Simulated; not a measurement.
# Pt2Er, r2SCAN: a self-consistent calculation at fixed positions

Program: an electronic-structure code (development build), plane waves with its own PAW datasets. The cell is a known structure type with other elements put in, then strained and with its atoms displaced. It was generated, and needn't be a real material.

## Input

Lengths are in Å, energies in eV and positions fractional. Keys for the starting density, mixing and convergence are left out.

```yaml
crystal:
  lattice:
    - [4.597573, -0.09269, 0.006692]
    - [-2.379059, 4.033836, 0.001604]
    - [0.004375, 0.003737, 2.969306]
  atoms:
    - { symbol: Pt, position: [0.331368, 0.655383, 0.445865] }
    - { symbol: Pt, position: [0.652847, 0.327298, 0.545087] }
    - { symbol: Er, position: [0.00292, 0.998275, 0.991486] }
kpoints:
  mp_grid: { grid: [5, 5, 6], shift: [0.5, 0.0, 0.5] }
magnetization:
  spin_polarized: false
scf:
  occupations: { method: fermi_dirac }
  lower_state_search: standard
hamiltonian:
  pseudopotentials: { kind: paw }
  xc: r2scan
basis:
  ecutwfc: 500
```

## Result

- Free energy: -37172.6584 eV per cell, -12390.8861 eV per atom (its zero depends on the PAW datasets)
- Energy extrapolated to zero smearing: -37172.4602 eV per cell
- Valence electrons: 58
- k-points at the start of the run: 75
- Spin: not polarised

Electrons near each atom are the smooth valence density's integral over a sphere (radii in Å: Pt 1.40, Er 1.40). The spheres may overlap, only waves up to 11 Å⁻¹ are summed, and the values aren't ionic charges.

| Atom | Electrons |
|---|---|
| Pt 1 | 17.09 |
| Pt 2 | 17.10 |
| Er 3 | 20.13 |

Long-wave Fourier components of the smooth valence density, as its integral over the cell times exp(-iG·r), in electrons:

| h k l | d, Å | Re | Im |
|---|---|---|---|
| 1 -1 0 | 4.052 | 4.78 | -0.44 |
| 0 1 0 | 3.985 | 3.13 | -0.57 |
| 1 0 0 | 3.913 | 2.64 | -1.02 |
| 0 0 1 | 2.969 | -6.05 | 0.19 |
| 1 -1 1 | 2.397 | 24.1 | 0.58 |
| 1 -1 -1 | 2.393 | 14.8 | -1.10 |
| 0 1 1 | 2.384 | 24.7 | 1.83 |
| 0 1 -1 | 2.378 | 16.0 | -0.42 |
| 1 0 1 | 2.370 | 16.2 | 0.75 |
| 1 0 -1 | 2.361 | 24.7 | -0.59 |
| 1 -2 0 | 2.341 | 28.3 | -1.45 |
| 2 -1 0 | 2.297 | 27.6 | 0.16 |
| 1 1 0 | 2.261 | 27.0 | 1.53 |
| 2 -2 0 | 2.026 | 2.61 | -0.53 |

This state isn't known to be the ground state.
